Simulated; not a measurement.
# Lu2Pb2O8, r2SCAN: a self-consistent calculation at fixed positions

Program: an electronic-structure code (development build), plane waves with its own PAW datasets. The cell is a known structure type with other elements put in, at an estimated volume. It was generated, and needn't be a real material.

## Input

Lengths are in Å, energies in eV and positions fractional. Keys for the starting density, mixing and convergence are left out.

```yaml
crystal:
  lattice:
    - [-3.581449, 3.581449, 3.143307]
    - [3.581449, -3.581449, 3.143307]
    - [3.581449, 3.581449, -3.143307]
  atoms:
    - { symbol: Lu, position: [0.875, 0.125, 0.75] }
    - { symbol: Lu, position: [0.125, 0.875, 0.25] }
    - { symbol: Pb, position: [0.625, 0.375, 0.25] }
    - { symbol: Pb, position: [0.375, 0.625, 0.75] }
    - { symbol: O, position: [0.6449, 0.2174, 0.4275] }
    - { symbol: O, position: [0.2174, 0.2899, 0.5725] }
    - { symbol: O, position: [0.2899, 0.2174, 0.0725] }
    - { symbol: O, position: [0.2174, 0.6449, 0.9275] }
    - { symbol: O, position: [0.3551, 0.7826, 0.5725] }
    - { symbol: O, position: [0.7826, 0.3551, 0.0725] }
    - { symbol: O, position: [0.7101, 0.7826, 0.9275] }
    - { symbol: O, position: [0.7826, 0.7101, 0.4275] }
kpoints:
  mp_grid: { grid: [4, 4, 4], shift: [0.5, 0.5, 0.5] }
magnetization:
  spin_polarized: false
scf:
  occupations: { method: fermi_dirac }
  lower_state_search: "off"
hamiltonian:
  pseudopotentials: { kind: paw }
  xc: r2scan
basis:
  ecutwfc: 500
```

## Result

- Free energy: -57844.3959 eV per cell, -4820.3663 eV per atom (its zero depends on the PAW datasets)
- Energy extrapolated to zero smearing: -57844.2628 eV per cell
- Valence electrons: 126
- k-points at the start of the run: 11
- Spin: not polarised

Electrons near each atom are the smooth valence density's integral over a sphere (radii in Å: Lu 1.40, Pb 1.40, O 0.95). The spheres may overlap, only waves up to 11 Å⁻¹ are summed, and the values aren't ionic charges.

| Atom | Electrons |
|---|---|
| Lu 1 | 22.69 |
| Lu 2 | 22.69 |
| Pb 3 | 16.60 |
| Pb 4 | 16.60 |
| O 5 | 6.09 |
| O 6 | 6.09 |
| O 7 | 6.09 |
| O 8 | 6.09 |
| O 9 | 6.09 |
| O 10 | 6.09 |
| O 11 | 6.09 |
| O 12 | 6.09 |

Long-wave Fourier components of the smooth valence density, as its integral over the cell times exp(-iG·r), in electrons:

| h k l | d, Å | Re | Im |
|---|---|---|---|
| 0 1 0 | 4.725 | 9.92 | 0.00 |
| 0 1 -1 | 4.725 | -9.92 | 0.00 |
| 1 0 0 | 4.725 | 9.92 | 0.00 |
| 1 0 -1 | 4.725 | 9.92 | 0.00 |
| 1 -1 -1 | 3.581 | 62.3 | 0.00 |
| 1 -1 1 | 3.581 | -62.3 | 0.00 |
| 0 1 1 | 2.854 | 3.75 | 0.00 |
| 0 1 -2 | 2.854 | -3.75 | 0.00 |
| 1 0 1 | 2.854 | -3.75 | 0.00 |
| 1 0 -2 | 2.854 | -3.75 | 0.00 |
| 1 -2 0 | 2.854 | -3.75 | 0.00 |
| 1 -2 1 | 2.854 | -3.75 | 0.00 |
| 2 -1 0 | 2.854 | -3.75 | 0.00 |
| 2 -1 -1 | 2.854 | 3.75 | 0.00 |

This state isn't known to be the ground state.
